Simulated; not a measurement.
# Cu2Ag2S2, PBE with spin-orbit coupling: a self-consistent calculation at fixed positions

Program: an electronic-structure code (development build), plane waves with its own PAW datasets. The cell is strained, with displaced atoms. It was generated, and needn't be a real material. It carries a charge of -1 e.

## Input

Lengths are in Å, energies in eV and positions fractional. Keys for the starting density, mixing and convergence are left out.

```yaml
crystal:
  lattice:
    - [1.946685, 3.297289, -0.128814]
    - [2.056971, -3.36494, 0.039114]
    - [0.176063, 0.202189, -7.976561]
  atoms:
    - { symbol: Cu, position: [0.428863, 0.577517, 0.758504], spin: 1, spin_axis: [0.02206, 0.02533, -0.99944] }
    - { symbol: Cu, position: [0.518007, 0.40097, 0.237536], spin: 1, spin_axis: [0.02206, 0.02533, -0.99944] }
    - { symbol: Ag, position: [0.996037, 0.051566, 0.51216] }
    - { symbol: Ag, position: [0.019427, 0.962749, 0.996139] }
    - { symbol: S, position: [0.785464, 0.209197, 0.753197] }
    - { symbol: S, position: [0.251453, 0.802918, 0.261503] }
kpoints:
  mp_grid: { grid: [5, 5, 3], shift: [0.5, 0.5, 0.5] }
magnetization:
  noncollinear: true
  spin_orbit: true
scf:
  occupations: { method: cold, width: 0.2266 }
hamiltonian:
  pseudopotentials: { kind: paw_fr }
  xc: pbe
total_charge: -1
basis:
  ecutwfc: 420
```

## Result

- Free energy: -30228.5778 eV per cell, -5038.0963 eV per atom (its zero depends on the PAW datasets)
- Energy extrapolated to zero smearing: -30228.5775 eV per cell
- Valence electrons: 89
- k-points at the start of the run: 75
- Spin: spinor wavefunctions, with every site's spin moment under 0.01 μB

Electrons near each atom are the smooth valence density's integral over a sphere (radii in Å: Cu 1.40, Ag 1.40, S 1.32). The spheres may overlap, only waves up to 11 Å⁻¹ are summed, and the values aren't ionic charges.

| Atom | Electrons |
|---|---|
| Cu 1 | 18.88 |
| Cu 2 | 18.91 |
| Ag 3 | 18.26 |
| Ag 4 | 18.09 |
| S 5 | 5.74 |
| S 6 | 5.64 |

Long-wave Fourier components of the smooth valence density, as the integral over the cell of the density times exp(-iG·r), in electrons:

| h k l | d, Å | Re | Im |
|---|---|---|---|
| 0 0 1 | 7.963 | 2.18 | 1.82 |
| 0 0 2 | 3.981 | -9.88 | -1.68 |
| 0 1 0 | 3.482 | 2.27 | -3.05 |
| 1 0 0 | 3.375 | -1.21 | -6.30 |
| 1 -1 0 | 3.326 | 40.1 | 2.38 |
| 0 1 1 | 3.205 | -11.3 | 6.65 |
| 1 0 1 | 3.183 | 0.54 | 1.46 |
| 0 1 -1 | 3.175 | 8.59 | 6.68 |
| 1 -1 1 | 3.127 | -22.7 | -9.78 |
| 1 0 -1 | 3.038 | -4.58 | -5.05 |
| 1 -1 -1 | 3.014 | 25.2 | -8.03 |
| 1 0 2 | 2.661 | 49.3 | 2.93 |
| 0 0 3 | 2.654 | -4.77 | 3.21 |
| 0 1 2 | 2.638 | 40.7 | 0.08 |

This state isn't known to be the ground state.
